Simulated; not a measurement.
# Ge11O24, r2SCAN: a self-consistent calculation at fixed positions

Program: an electronic-structure code (development build), plane waves with its own PAW datasets. The cell is a crystal's, with a point defect. It was generated, and needn't be a real material.

## Input

Lengths are in Å, energies in eV and positions fractional. Keys for the starting density, mixing and convergence are left out.

```yaml
crystal:
  lattice:
    - [4.40380024, 4.40380024, 0.0]
    - [-4.40380024, 4.40380024, 0.0]
    - [0.0, 0.0, 8.71952448]
  atoms:
    - { symbol: Ge, position: [0.0, 0.0, 0.333333333] }
    - { symbol: Ge, position: [0.0, 0.0, 0.666666667] }
    - { symbol: Ge, position: [0.5, 0.5, 0.0] }
    - { symbol: Ge, position: [0.5, 0.5, 0.333333333] }
    - { symbol: Ge, position: [0.5, 0.5, 0.666666667] }
    - { symbol: Ge, position: [0.5, 0.0, 0.166666667] }
    - { symbol: Ge, position: [0.5, 0.0, 0.5] }
    - { symbol: Ge, position: [0.5, 0.0, 0.833333333] }
    - { symbol: Ge, position: [0.0, 0.5, 0.166666667] }
    - { symbol: Ge, position: [0.0, 0.5, 0.5] }
    - { symbol: Ge, position: [0.0, 0.5, 0.833333333] }
    - { symbol: O, position: [0.304, 0.0, 0.0], spin: 0.3333 }
    - { symbol: O, position: [0.304, 0.0, 0.333333333] }
    - { symbol: O, position: [0.304, 0.0, 0.666666667] }
    - { symbol: O, position: [0.804, 0.5, 0.0] }
    - { symbol: O, position: [0.804, 0.5, 0.333333333] }
    - { symbol: O, position: [0.804, 0.5, 0.666666667] }
    - { symbol: O, position: [0.696, 0.0, 0.0], spin: 0.3333 }
    - { symbol: O, position: [0.696, 0.0, 0.333333333] }
    - { symbol: O, position: [0.696, 0.0, 0.666666667] }
    - { symbol: O, position: [0.196, 0.5, 0.0] }
    - { symbol: O, position: [0.196, 0.5, 0.333333333] }
    - { symbol: O, position: [0.196, 0.5, 0.666666667] }
    - { symbol: O, position: [0.5, 0.696, 0.166666667] }
    - { symbol: O, position: [0.5, 0.696, 0.5] }
    - { symbol: O, position: [0.5, 0.696, 0.833333333] }
    - { symbol: O, position: [0.0, 0.196, 0.166666667], spin: 0.3333 }
    - { symbol: O, position: [0.0, 0.196, 0.5] }
    - { symbol: O, position: [0.0, 0.196, 0.833333333], spin: 0.3333 }
    - { symbol: O, position: [0.5, 0.304, 0.166666667] }
    - { symbol: O, position: [0.5, 0.304, 0.5] }
    - { symbol: O, position: [0.5, 0.304, 0.833333333] }
    - { symbol: O, position: [0.0, 0.804, 0.166666667], spin: 0.3333 }
    - { symbol: O, position: [0.0, 0.804, 0.5] }
    - { symbol: O, position: [0.0, 0.804, 0.833333333], spin: 0.3333 }
kpoints:
  mp_grid: { grid: [3, 3, 2], shift: [0.0, 0.0, 0.5] }
magnetization:
  spin_polarized: true
scf:
  occupations: { method: fermi_dirac, width: 0.0118 }
hamiltonian:
  pseudopotentials: { kind: paw }
  xc: r2scan
basis:
  ecutwfc: 500
total_charge: -2
```

## Result

- Free energy: -60949.9952 eV per cell, -1741.4284 eV per atom (its zero depends on the PAW datasets)
- Energy extrapolated to zero smearing: -60949.9950 eV per cell
- Valence electrons: 300
- k-points at the start of the run: 4
- Spin: collinear

Electrons near each atom are the smooth valence density's integral over a sphere (radii in Å: Ge 1.40, O 0.95). The spheres may overlap, only waves up to 11 Å⁻¹ are summed, and the values aren't ionic charges. The spin moments are the program's own, from other spheres that don't overlap.

| Atom | Electrons | Spin moment, μB |
|---|---|---|
| Ge 1 | 14.44 | 0.00 |
| Ge 2 | 14.44 | 0.00 |
| Ge 3 | 14.42 | 0.00 |
| Ge 4 | 14.45 | 0.00 |
| Ge 5 | 14.45 | 0.00 |
| Ge 6 | 14.43 | -0.01 |
| Ge 7 | 14.45 | 0.00 |
| Ge 8 | 14.43 | -0.01 |
| Ge 9 | 14.46 | 0.00 |
| Ge 10 | 14.43 | 0.00 |
| Ge 11 | 14.46 | 0.00 |
| O 12 | 5.62 | 0.43 |
| O 13 | 5.87 | 0.01 |
| O 14 | 5.87 | 0.01 |
| O 15 | 5.86 | 0.02 |
| O 16 | 5.88 | 0.01 |
| O 17 | 5.88 | 0.01 |
| O 18 | 5.62 | 0.43 |
| O 19 | 5.87 | 0.01 |
| O 20 | 5.87 | 0.01 |
| O 21 | 5.86 | 0.02 |
| O 22 | 5.88 | 0.01 |
| O 23 | 5.88 | 0.01 |
| O 24 | 5.87 | 0.00 |
| O 25 | 5.88 | 0.00 |
| O 26 | 5.87 | 0.00 |
| O 27 | 5.69 | 0.23 |
| O 28 | 5.88 | 0.00 |
| O 29 | 5.69 | 0.23 |
| O 30 | 5.87 | 0.00 |
| O 31 | 5.88 | 0.00 |
| O 32 | 5.87 | 0.00 |
| O 33 | 5.69 | 0.23 |
| O 34 | 5.88 | 0.00 |
| O 35 | 5.69 | 0.23 |

Long-wave Fourier components of the smooth valence density, as its integral over the cell times exp(-iG·r), in electrons:

| h k l | d, Å | Re | Im |
|---|---|---|---|
| 0 0 1 | 8.720 | -12.9 | 0.00 |
| 0 1 0 | 6.228 | -12.2 | 0.00 |
| 1 0 0 | 6.228 | -11.9 | 0.00 |
| 0 1 1 | 5.068 | -11.6 | 0.00 |
| 0 1 -1 | 5.068 | -11.6 | 0.00 |
| 1 0 1 | 5.068 | -11.5 | 0.00 |
| 1 0 -1 | 5.068 | -11.5 | 0.00 |
| 1 1 0 | 4.404 | -11.1 | 0.00 |
| 1 -1 0 | 4.404 | -11.1 | 0.00 |
| 0 0 2 | 4.360 | -11.2 | 0.00 |
| 1 1 1 | 3.931 | -10.6 | 0.00 |
| 1 1 -1 | 3.931 | -10.6 | 0.00 |
| 1 -1 1 | 3.931 | -10.6 | 0.00 |
| 1 -1 -1 | 3.931 | -10.6 | 0.00 |

This state isn't known to be the ground state.
